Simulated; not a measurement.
# Zn2Cu4O8, PBE +U: a self-consistent calculation at fixed positions

Program: an electronic-structure code (development build), plane waves with its own PAW datasets. The cell is a known structure type with other elements put in, at an estimated volume. It was generated, and needn't be a real material.

## Input

Lengths are in Å, energies in eV and positions fractional. Keys for the starting density, mixing and convergence are left out.

```yaml
crystal:
  lattice:
    - [0.0, 4.1594411, 4.1594411]
    - [4.1594411, 0.0, 4.1594411]
    - [4.1594411, 4.1594411, 0.0]
  atoms:
    - { symbol: Zn, position: [0.0, 0.0, 0.0], spin: 0.0 }
    - { symbol: Zn, position: [0.25, 0.25, 0.25], spin: 0.0 }
    - { symbol: Cu, position: [0.625, 0.625, 0.625], spin: 1.0 }
    - { symbol: Cu, position: [0.125, 0.625, 0.625], spin: 1.0 }
    - { symbol: Cu, position: [0.625, 0.625, 0.125], spin: 1.0 }
    - { symbol: Cu, position: [0.625, 0.125, 0.625], spin: 1.0 }
    - { symbol: O, position: [0.385, 0.385, 0.385], spin: 0.0 }
    - { symbol: O, position: [0.405, 0.865, 0.865], spin: 0.0 }
    - { symbol: O, position: [0.385, 0.385, 0.845], spin: 0.0 }
    - { symbol: O, position: [0.865, 0.405, 0.865], spin: 0.0 }
    - { symbol: O, position: [0.845, 0.385, 0.385], spin: 0.0 }
    - { symbol: O, position: [0.865, 0.865, 0.865], spin: 0.0 }
    - { symbol: O, position: [0.385, 0.845, 0.385], spin: 0.0 }
    - { symbol: O, position: [0.865, 0.865, 0.405], spin: 0.0 }
kpoints:
  mp_grid: { grid: [4, 4, 4], shift: [0.0, 0.0, 0.0] }
magnetization:
  spin_polarized: true
scf:
  occupations: { method: fermi_dirac }
hamiltonian:
  pseudopotentials: { kind: paw }
  xc: pbe
  hubbard:
    projectors: all-electron-ortho-atomic
    sites: [{ species: Cu, l: d, u: 4.04, j: 0.76 }]
basis:
  ecutwfc: 420
```

## Result

- Free energy: -37664.5042 eV per cell, -2690.3217 eV per atom (its zero depends on the PAW datasets)
- Energy extrapolated to zero smearing: -37664.4593 eV per cell
- Valence electrons: 148
- k-points at the start of the run: 8
- Spin: collinear
- Total spin moment of the cell: about 7.7 μB

Electrons near each atom are the smooth valence density's integral over a sphere (radii in Å: Zn 1.40, Cu 1.40, O 0.95). The spheres may overlap, only waves up to 11 Å⁻¹ are summed, and the values aren't ionic charges. The spin moments are the program's own, from other spheres that don't overlap.

| Atom | Electrons | Spin moment, μB |
|---|---|---|
| Zn 1 | 11.79 | 0.07 |
| Zn 2 | 11.79 | 0.07 |
| Cu 3 | 19.18 | 0.90 |
| Cu 4 | 19.18 | 0.90 |
| Cu 5 | 19.18 | 0.90 |
| Cu 6 | 19.18 | 0.90 |
| O 7 | 5.64 | 0.45 |
| O 8 | 5.64 | 0.45 |
| O 9 | 5.64 | 0.45 |
| O 10 | 5.64 | 0.45 |
| O 11 | 5.64 | 0.45 |
| O 12 | 5.64 | 0.45 |
| O 13 | 5.64 | 0.45 |
| O 14 | 5.64 | 0.45 |

Long-wave Fourier components of the smooth valence density, as its integral over the cell times exp(-iG·r), in electrons:

| h k l | d, Å | Re | Im |
|---|---|---|---|
| 0 0 1 | 4.803 | -16.4 | 16.4 |
| 0 1 0 | 4.803 | -16.4 | 16.4 |
| 1 0 0 | 4.803 | -16.4 | 16.4 |
| 1 1 1 | 4.803 | -16.4 | -16.4 |
| 0 1 -1 | 2.941 | 17.1 | 0.00 |
| 1 0 -1 | 2.941 | 17.1 | 0.00 |
| 1 1 2 | 2.941 | 17.1 | 0.00 |
| 1 2 1 | 2.941 | 17.1 | 0.00 |
| 1 -1 0 | 2.941 | 17.1 | 0.00 |
| 2 1 1 | 2.941 | 17.1 | 0.00 |
| 0 1 2 | 2.508 | 25.5 | 25.5 |
| 0 2 1 | 2.508 | 25.5 | 25.5 |
| 1 0 2 | 2.508 | 25.5 | 25.5 |
| 1 1 -1 | 2.508 | 25.5 | -25.5 |

This state isn't known to be the ground state.
